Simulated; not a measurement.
# Ti2Ge2Dy2, a composed functional: a self-consistent calculation at fixed positions

Program: an electronic-structure code (development build), plane waves with its own PAW datasets. The cell is strained, with displaced atoms. It was generated, and needn't be a real material.

## Input

Lengths are in Å, energies in eV and positions fractional. Keys for the starting density, mixing and convergence are left out.

```yaml
crystal:
  lattice:
    - [4.004734, -0.011571, -0.028341]
    - [-0.011571, 3.966883, 0.059432]
    - [-0.053436, 0.112058, 7.472354]
  atoms:
    - { symbol: Ti, position: [0.735563, 0.317235, 0.008062] }
    - { symbol: Ti, position: [0.237231, 0.774682, 0.989632] }
    - { symbol: Ge, position: [0.205301, 0.322835, 0.297226] }
    - { symbol: Ge, position: [0.720638, 0.748822, 0.748301] }
    - { symbol: Dy, position: [0.296782, 0.27122, 0.652737] }
    - { symbol: Dy, position: [0.739425, 0.706726, 0.368096] }
kpoints:
  mp_grid: { grid: [5, 5, 3], shift: [0.5, 0.5, 0.5] }
magnetization:
  spin_polarized: false
scf:
  occupations: { method: fermi_dirac }
  lower_state_search: "off"
hamiltonian:
  pseudopotentials: { kind: paw }
  xc: { exchange: { pbe: 0.6, rpbe: 0.4 }, correlation: lda }
basis:
  ecutwfc: 420
```

## Result

- Free energy: -35081.1301 eV per cell, -5846.8550 eV per atom (its zero depends on the PAW datasets)
- Energy extrapolated to zero smearing: -35080.4647 eV per cell
- Valence electrons: 92
- k-points at the start of the run: 38
- Spin: not polarised

Electrons near each atom are the smooth valence density's integral over a sphere (radii in Å: Ti 1.40, Ge 1.40, Dy 1.40). The spheres may overlap, only waves up to 11 Å⁻¹ are summed, and the values aren't ionic charges.

| Atom | Electrons |
|---|---|
| Ti 1 | 10.94 |
| Ti 2 | 10.93 |
| Ge 3 | 13.33 |
| Ge 4 | 13.37 |
| Dy 5 | 18.16 |
| Dy 6 | 18.16 |

Long-wave Fourier components of the smooth valence density, as its integral over the cell times exp(-iG·r), in electrons:

| h k l | d, Å | Re | Im |
|---|---|---|---|
| 0 0 1 | 7.469 | -4.95 | 2.22 |
| 1 0 0 | 4.004 | -4.43 | 0.85 |
| 0 1 0 | 3.966 | -13.5 | 1.41 |
| 0 0 2 | 3.735 | -9.33 | 7.05 |
| 1 0 -1 | 3.550 | -0.12 | 8.58 |
| 0 1 1 | 3.547 | 3.69 | 8.13 |
| 1 0 1 | 3.509 | 4.18 | -6.25 |
| 0 1 -1 | 3.460 | 2.11 | -3.78 |
| 1 -1 0 | 2.825 | 27.4 | -1.38 |
| 1 1 0 | 2.810 | -27.5 | -1.92 |
| 0 1 2 | 2.760 | -16.6 | -2.47 |
| 1 0 -2 | 2.751 | 16.5 | -2.97 |
| 1 0 2 | 2.712 | -14.8 | 5.12 |
| 0 1 -2 | 2.679 | 21.1 | 4.68 |

This state isn't known to be the ground state.
